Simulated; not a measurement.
# AsB3Pd4Ir4, PBE: a self-consistent calculation at fixed positions

Program: an electronic-structure code (development build), plane waves with its own PAW datasets. The cell is a crystal's, with a point defect. It was generated, and needn't be a real material.

## Input

Lengths are in Å, energies in eV and positions fractional. Keys for the starting density, mixing and convergence are left out.

```yaml
crystal:
  lattice:
    - [-0.00862, 4.55186, 3.435213]
    - [0.01005, -4.561156, 3.447528]
    - [5.261672, -0.006134, -3.440277]
  atoms:
    - { symbol: As, position: [0.691981, 0.316972, 0.979841] }
    - { symbol: B, position: [0.364374, 0.730639, 0.037031] }
    - { symbol: B, position: [0.493256, 0.567427, 0.527014] }
    - { symbol: B, position: [0.094165, 0.961357, 0.480431] }
    - { symbol: Pd, position: [0.898471, 0.573404, 0.774097] }
    - { symbol: Pd, position: [0.827735, 0.160862, 0.281051] }
    - { symbol: Pd, position: [0.900529, 0.085049, 0.786789] }
    - { symbol: Pd, position: [0.273439, 0.108729, 0.208552] }
    - { symbol: Ir, position: [0.633232, 0.605741, 0.247837] }
    - { symbol: Ir, position: [0.349301, 0.342646, 0.718934] }
    - { symbol: Ir, position: [0.139454, 0.592491, 0.219493] }
    - { symbol: Ir, position: [0.373722, 0.907052, 0.766433] }
kpoints:
  mp_grid: { grid: [4, 4, 4], shift: [0.0, 0.0, 0.0] }
magnetization:
  spin_polarized: false
scf:
  occupations: { method: fermi_dirac }
  lower_state_search: "off"
hamiltonian:
  pseudopotentials: { kind: paw }
  xc: pbe
basis:
  ecutwfc: 420
```

## Result

- Free energy: -80954.9861 eV per cell, -6746.2488 eV per atom (its zero depends on the PAW datasets)
- Energy extrapolated to zero smearing: -80954.8916 eV per cell
- Valence electrons: 164
- k-points at the start of the run: 36
- Spin: not polarised

Electrons near each atom are the smooth valence density's integral over a sphere (radii in Å: As 1.40, B 1.15, Pd 1.40, Ir 1.40). The spheres may overlap, only waves up to 11 Å⁻¹ are summed, and the values aren't ionic charges.

| Atom | Electrons |
|---|---|
| As 1 | 16.33 |
| B 2 | 2.98 |
| B 3 | 2.78 |
| B 4 | 3.10 |
| Pd 5 | 17.41 |
| Pd 6 | 17.37 |
| Pd 7 | 17.40 |
| Pd 8 | 17.33 |
| Ir 9 | 16.38 |
| Ir 10 | 16.51 |
| Ir 11 | 16.30 |
| Ir 12 | 16.36 |

Long-wave Fourier components of the smooth valence density, as its integral over the cell times exp(-iG·r), in electrons:

| h k l | d, Å | Re | Im |
|---|---|---|---|
| 0 0 1 | 5.262 | 18.9 | 1.34 |
| 0 1 0 | 4.880 | -4.34 | -19.1 |
| 0 1 -1 | 4.869 | -3.27 | -11.7 |
| 1 0 -1 | 4.869 | -0.27 | 6.15 |
| 1 0 0 | 4.860 | 4.94 | 3.82 |
| 1 -1 0 | 4.556 | -6.81 | -9.02 |
| 1 -1 -1 | 3.452 | -18.2 | -7.65 |
| 1 1 -1 | 3.441 | 11.6 | 3.96 |
| 1 -1 1 | 3.438 | -7.87 | -11.4 |
| 0 1 1 | 2.961 | -2.78 | -3.14 |
| 1 0 -2 | 2.958 | 9.10 | 0.52 |
| 0 1 -2 | 2.954 | -6.21 | -5.86 |
| 1 0 1 | 2.953 | -1.77 | 8.14 |
| 1 1 0 | 2.881 | 10.4 | -10.3 |

This state isn't known to be the ground state.
